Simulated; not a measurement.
# CrF6K2Na, r2SCAN: a self-consistent calculation at fixed positions

Program: an electronic-structure code (development build), plane waves with its own PAW datasets. The cell is a slab in vacuum. It was generated, and needn't be a real material.

## Input

Lengths are in Å, energies in eV and positions fractional. Keys for the starting density, mixing and convergence are left out.

```yaml
crystal:
  lattice:
    - [5.98374, 0.0, 0.0]
    - [2.961205, -5.180724, 0.0]
    - [0.0, 0.0, 20.6142513]
  atoms:
    - { symbol: Cr, position: [0.02596, 0.037968, 0.4123361], spin: 3.0 }
    - { symbol: F, position: [0.487273, 0.539993, 0.58511623] }
    - { symbol: F, position: [0.34558, 0.887971, 0.45706698] }
    - { symbol: F, position: [0.850888, 0.931449, 0.45427326] }
    - { symbol: F, position: [0.08781, 0.499344, 0.58682] }
    - { symbol: F, position: [0.887029, 0.358137, 0.45680497] }
    - { symbol: F, position: [0.515078, 0.066295, 0.5876639] }
    - { symbol: K, position: [0.383753, 0.394688, 0.45019871] }
    - { symbol: K, position: [0.03744, 0.024567, 0.58237105] }
    - { symbol: Na, position: [0.716645, 0.704872, 0.52508469] }
kpoints:
  mp_grid: { grid: [4, 4, 1], shift: [0.0, 0.0, 0.0] }
magnetization:
  spin_polarized: true
scf:
  occupations: { method: fermi_dirac }
hamiltonian:
  pseudopotentials: { kind: paw }
  xc: r2scan
efield:
  axis: 3
  dipole_correction: true
  amplitude: 0.176
basis:
  ecutwfc: 500
```

## Result

- Free energy: -12817.8710 eV per cell, -1281.7871 eV per atom (its zero depends on the PAW datasets)
- Energy extrapolated to zero smearing: -12817.8032 eV per cell
- Valence electrons: 83
- k-points at the start of the run: 10
- Spin: collinear
- Total spin moment of the cell: about 3.0 μB

Electrons near each atom are the smooth valence density's integral over a sphere (radii in Å: Cr 1.40, F 0.96, K 1.40, Na 1.40). The spheres may overlap, only waves up to 11 Å⁻¹ are summed, and the values aren't ionic charges. The spin moments are the program's own, from other spheres that don't overlap.

| Atom | Electrons | Spin moment, μB |
|---|---|---|
| Cr 1 | 14.10 | 2.54 |
| F 2 | 6.54 | -0.38 |
| F 3 | 6.73 | 0.03 |
| F 4 | 6.80 | 0.03 |
| F 5 | 6.53 | -0.39 |
| F 6 | 6.74 | 0.04 |
| F 7 | 6.55 | -0.37 |
| K 8 | 7.79 | 0.01 |
| K 9 | 7.78 | 0.00 |
| Na 10 | 8.35 | 0.00 |

Long-wave Fourier components of the smooth valence density, as its integral over the cell times exp(-iG·r), in electrons:

| h k l | d, Å | Re | Im |
|---|---|---|---|
| 0 0 1 | 20.614 | -74.7 | 1.13 |
| 0 0 2 | 10.307 | 52.6 | -0.85 |
| 0 0 3 | 6.871 | -23.5 | -1.78 |
| 1 0 0 | 5.195 | 9.12 | 0.25 |
| 0 1 0 | 5.181 | 10.5 | 0.25 |
| 1 1 0 | 5.168 | 8.98 | -5.26 |
| 0 0 4 | 5.154 | -4.15 | 6.66 |
| 1 0 1 | 5.037 | -7.42 | -7.96 |
| 1 0 -1 | 5.037 | -7.77 | 5.55 |
| 0 1 1 | 5.024 | -11.0 | -7.69 |
| 0 1 -1 | 5.024 | -6.60 | 5.68 |
| 1 1 1 | 5.013 | -10.2 | -2.08 |
| 1 1 -1 | 5.013 | -4.09 | 12.3 |
| 1 0 2 | 4.639 | 3.61 | 15.0 |

This state isn't known to be the ground state.
